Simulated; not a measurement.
# Mg4Pr2, revPBE: a self-consistent calculation at fixed positions

Program: an electronic-structure code (development build), plane waves with its own PAW datasets. The cell is strained, with displaced atoms. It was generated, and needn't be a real material.

## Input

Lengths are in Å, energies in eV and positions fractional. Keys for the starting density, mixing and convergence are left out.

```yaml
crystal:
  lattice:
    - [0.043534, 4.309262, 4.100912]
    - [4.24583, -0.083261, 4.227707]
    - [4.351044, 4.541272, -0.188475]
  atoms:
    - { symbol: Mg, position: [0.630036, 0.608518, 0.631723] }
    - { symbol: Mg, position: [0.115155, 0.566186, 0.656791] }
    - { symbol: Mg, position: [0.620379, 0.612004, 0.137324] }
    - { symbol: Mg, position: [0.60961, 0.117454, 0.652256] }
    - { symbol: Pr, position: [0.005978, 0.005852, 0.985195] }
    - { symbol: Pr, position: [0.239373, 0.230833, 0.254241] }
kpoints:
  mp_grid: { grid: [4, 4, 4], shift: [0.0, 0.0, 0.0] }
magnetization:
  spin_polarized: false
scf:
  occupations: { method: cold, width: 0.0541 }
  lower_state_search: "off"
hamiltonian:
  pseudopotentials: { kind: paw }
  xc: revpbe
basis:
  ecutwfc: 420
```

## Result

- Free energy: -21584.9621 eV per cell, -3597.4937 eV per atom (its zero depends on the PAW datasets)
- Energy extrapolated to zero smearing: -21584.9527 eV per cell
- Valence electrons: 66
- k-points at the start of the run: 36
- Spin: not polarised

Electrons near each atom are the smooth valence density's integral over a sphere (radii in Å: Mg 1.40, Pr 1.40). The spheres may overlap, only waves up to 11 Å⁻¹ are summed, and the values aren't ionic charges.

| Atom | Electrons |
|---|---|
| Mg 1 | 8.93 |
| Mg 2 | 8.97 |
| Mg 3 | 8.92 |
| Mg 4 | 8.95 |
| Pr 5 | 10.39 |
| Pr 6 | 10.37 |

Long-wave Fourier components of the smooth valence density, as its integral over the cell times exp(-iG·r), in electrons:

| h k l | d, Å | Re | Im |
|---|---|---|---|
| 0 0 1 | 5.199 | -0.84 | 5.56 |
| 0 1 0 | 5.036 | -4.34 | -0.94 |
| 1 1 1 | 4.910 | -3.01 | -4.00 |
| 1 0 0 | 4.849 | -2.54 | 2.43 |
| 1 0 1 | 4.456 | 0.31 | 0.09 |
| 0 1 1 | 4.275 | 2.93 | -0.24 |
| 1 1 0 | 4.250 | -3.02 | -2.95 |
| 0 1 -1 | 3.192 | 10.9 | 2.34 |
| 1 1 2 | 3.137 | 11.5 | 0.66 |
| 1 -1 0 | 3.035 | 11.5 | 0.18 |
| 1 0 -1 | 3.033 | 11.1 | -0.86 |
| 1 2 1 | 2.995 | 9.56 | 5.15 |
| 2 1 1 | 2.971 | 11.0 | 0.03 |
| 1 0 2 | 2.751 | 15.2 | 14.5 |

This state isn't known to be the ground state.
